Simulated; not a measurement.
# Ir2Si2La, PBEsol: a self-consistent calculation at fixed positions

Program: an electronic-structure code (development build), plane waves with its own PAW datasets. The cell is a known structure type with other elements put in, at an estimated volume. It was generated, and needn't be a real material.

## Input

Lengths are in Å, energies in eV and positions fractional. Keys for the starting density, mixing and convergence are left out.

```yaml
crystal:
  lattice:
    - [0.0, 4.26000028, 0.0]
    - [4.26000028, 0.0, 0.0]
    - [2.13000014, 2.13000014, -5.1029211]
  atoms:
    - { symbol: Ir, position: [0.75, 0.25, 0.5] }
    - { symbol: Ir, position: [0.25, 0.75, 0.5] }
    - { symbol: Si, position: [0.375, 0.375, 0.25] }
    - { symbol: Si, position: [0.625, 0.625, 0.75] }
    - { symbol: La, position: [0.0, 0.0, 0.0] }
kpoints:
  mp_grid: { grid: [5, 5, 4], shift: [0.0, 0.0, 0.0] }
magnetization:
  spin_polarized: false
scf:
  occupations: { method: fermi_dirac, width: 0.0545 }
hamiltonian:
  pseudopotentials: { kind: paw }
  xc: pbesol
basis:
  ecutwfc: 420
```

## Result

- Free energy: -31007.3259 eV per cell, -6201.4652 eV per atom (its zero depends on the PAW datasets)
- Energy extrapolated to zero smearing: -31007.3131 eV per cell
- Valence electrons: 53
- k-points at the start of the run: 33
- Spin: not polarised

Electrons near each atom are the smooth valence density's integral over a sphere (radii in Å: Ir 1.40, Si 1.40, La 1.40). The spheres may overlap, only waves up to 11 Å⁻¹ are summed, and the values aren't ionic charges.

| Atom | Electrons |
|---|---|
| Ir 1 | 16.04 |
| Ir 2 | 16.04 |
| Si 3 | 3.70 |
| Si 4 | 3.70 |
| La 5 | 8.22 |

Long-wave Fourier components of the smooth valence density, as its integral over the cell times exp(-iG·r), in electrons:

| h k l | d, Å | Re | Im |
|---|---|---|---|
| 0 0 1 | 5.103 | -20.5 | 0.00 |
| 0 1 0 | 3.931 | 3.19 | 0.00 |
| 0 1 1 | 3.931 | 3.19 | 0.00 |
| 1 0 0 | 3.931 | 3.19 | 0.00 |
| 1 0 1 | 3.931 | 3.19 | 0.00 |
| 1 1 1 | 3.012 | -13.9 | 0.00 |
| 1 -1 0 | 3.012 | -13.9 | 0.00 |
| 0 1 2 | 2.658 | 4.12 | 0.00 |
| 0 1 -1 | 2.658 | 4.13 | 0.00 |
| 1 0 2 | 2.658 | 4.12 | 0.00 |
| 1 0 -1 | 2.658 | 4.13 | 0.00 |
| 1 1 0 | 2.594 | 19.8 | 0.00 |
| 1 1 2 | 2.594 | 19.8 | 0.00 |
| 1 -1 1 | 2.594 | 19.8 | 0.00 |

This state isn't known to be the ground state.
